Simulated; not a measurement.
# Mo2O4, PBE +U: a self-consistent calculation at fixed positions

Program: an electronic-structure code (development build), plane waves with its own PAW datasets. The cell is a known structure type with other elements put in, at an estimated volume. It was generated, and needn't be a real material.

## Input

Lengths are in Å, energies in eV and positions fractional. Keys for the starting density, mixing and convergence are left out.

```yaml
crystal:
  lattice:
    - [4.65980459, 0.0, 0.0]
    - [0.0, 4.65980459, 0.0]
    - [0.0, 0.0, 3.06313036]
  atoms:
    - { symbol: Mo, position: [0.0, 0.0, 0.0], spin: 2.0 }
    - { symbol: Mo, position: [0.5, 0.5, 0.5], spin: 2.0 }
    - { symbol: O, position: [0.304, 0.304, 0.0] }
    - { symbol: O, position: [0.696, 0.696, 0.0] }
    - { symbol: O, position: [0.804, 0.196, 0.5] }
    - { symbol: O, position: [0.196, 0.804, 0.5] }
kpoints:
  mp_grid: { grid: [4, 4, 6], shift: [0.5, 0.5, 0.5] }
magnetization:
  spin_polarized: true
scf:
  occupations: { method: fermi_dirac }
hamiltonian:
  pseudopotentials: { kind: paw }
  xc: pbe
  hubbard:
    projectors: all-electron-ortho-atomic
    sites: [{ species: Mo, l: d, u_eff: 2.94 }]
basis:
  ecutwfc: 420
```

## Result

- Free energy: -12176.9631 eV per cell, -2029.4938 eV per atom (its zero depends on the PAW datasets)
- Energy extrapolated to zero smearing: -12176.9470 eV per cell
- Valence electrons: 52
- k-points at the start of the run: 9
- Spin: collinear
- Total spin moment of the cell: about 4.0 μB

Electrons near each atom are the smooth valence density's integral over a sphere (radii in Å: Mo 1.40, O 0.95). The spheres may overlap, only waves up to 11 Å⁻¹ are summed, and the values aren't ionic charges. The spin moments are the program's own, from other spheres that don't overlap.

| Atom | Electrons | Spin moment, μB |
|---|---|---|
| Mo 1 | 13.22 | 1.22 |
| Mo 2 | 13.22 | 1.22 |
| O 3 | 5.82 | -0.03 |
| O 4 | 5.82 | -0.03 |
| O 5 | 5.82 | -0.03 |
| O 6 | 5.82 | -0.03 |

Long-wave Fourier components of the smooth valence density, as its integral over the cell times exp(-iG·r), in electrons:

| h k l | d, Å | Re | Im |
|---|---|---|---|
| 1 1 0 | 3.295 | 18.6 | 0.00 |
| 1 -1 0 | 3.295 | 18.6 | 0.00 |
| 0 1 1 | 2.560 | 7.39 | 0.00 |
| 0 1 -1 | 2.560 | 7.39 | 0.00 |
| 1 0 1 | 2.560 | 7.39 | 0.00 |
| 1 0 -1 | 2.560 | 7.39 | 0.00 |
| 1 1 1 | 2.244 | -12.4 | 0.00 |
| 1 1 -1 | 2.244 | -12.4 | 0.00 |
| 1 -1 1 | 2.244 | 12.4 | 0.00 |
| 1 -1 -1 | 2.244 | 12.4 | 0.00 |
| 1 2 0 | 2.084 | 7.65 | 0.00 |
| 1 -2 0 | 2.084 | -7.65 | 0.00 |
| 2 1 0 | 2.084 | 7.65 | 0.00 |
| 2 -1 0 | 2.084 | -7.65 | 0.00 |

This state isn't known to be the ground state.
